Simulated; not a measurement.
# AuScSe2, PBE: a self-consistent calculation at fixed positions

Program: an electronic-structure code (development build), plane waves with its own PAW datasets. The cell is a known structure type with other elements put in, then strained and with its atoms displaced. It was generated, and needn't be a real material.

## Input

Lengths are in Å, energies in eV and positions fractional. Keys for the starting density, mixing and convergence are left out.

```yaml
crystal:
  lattice:
    - [1.872661, 3.243433, -0.012528]
    - [-1.867437, 3.240416, -0.005433]
    - [-1.883754, 1.057825, 7.715981]
  atoms:
    - { symbol: Au, position: [0.703188, 0.32715, 0.503797] }
    - { symbol: Sc, position: [0.319011, 0.399105, 0.016917] }
    - { symbol: Se, position: [0.997956, 0.125544, 0.83594] }
    - { symbol: Se, position: [0.725329, 0.606277, 0.177781] }
kpoints:
  mp_grid: { grid: [6, 6, 3], shift: [0.0, 0.0, 0.5] }
magnetization:
  spin_polarized: false
scf:
  occupations: { method: fermi_dirac }
  lower_state_search: "off"
hamiltonian:
  pseudopotentials: { kind: paw }
  xc: pbe
basis:
  ecutwfc: 420
```

## Result

- Free energy: -26226.1323 eV per cell, -6556.5331 eV per atom (its zero depends on the PAW datasets)
- Energy extrapolated to zero smearing: -26226.1308 eV per cell
- Valence electrons: 62
- k-points at the start of the run: 56
- Spin: not polarised

Electrons near each atom are the smooth valence density's integral over a sphere (radii in Å: Au 1.40, Sc 1.40, Se 1.40). The spheres may overlap, only waves up to 11 Å⁻¹ are summed, and the values aren't ionic charges.

| Atom | Electrons |
|---|---|
| Au 1 | 17.63 |
| Sc 2 | 9.99 |
| Se 3 | 15.21 |
| Se 4 | 15.30 |

Long-wave Fourier components of the smooth valence density, as its integral over the cell times exp(-iG·r), in electrons:

| h k l | d, Å | Re | Im |
|---|---|---|---|
| 0 0 1 | 7.715 | 6.53 | -1.23 |
| 0 0 2 | 3.858 | 7.86 | -1.08 |
| 1 1 0 | 3.213 | 13.4 | -13.7 |
| 1 0 0 | 3.208 | 3.25 | 17.1 |
| 0 1 1 | 3.207 | 13.7 | 21.3 |
| 1 0 -1 | 3.127 | -3.15 | -23.9 |
| 0 1 0 | 3.117 | -11.8 | -15.5 |
| 1 1 1 | 3.117 | -12.7 | 12.5 |
| 1 1 -1 | 2.835 | -9.25 | -11.2 |
| 0 1 2 | 2.826 | 2.12 | 0.52 |
| 1 0 1 | 2.821 | 13.7 | -0.81 |
| 1 0 -2 | 2.663 | -16.2 | -11.9 |
| 0 1 -1 | 2.652 | -11.0 | -8.50 |
| 1 1 2 | 2.649 | 9.14 | 22.0 |

This state isn't known to be the ground state.
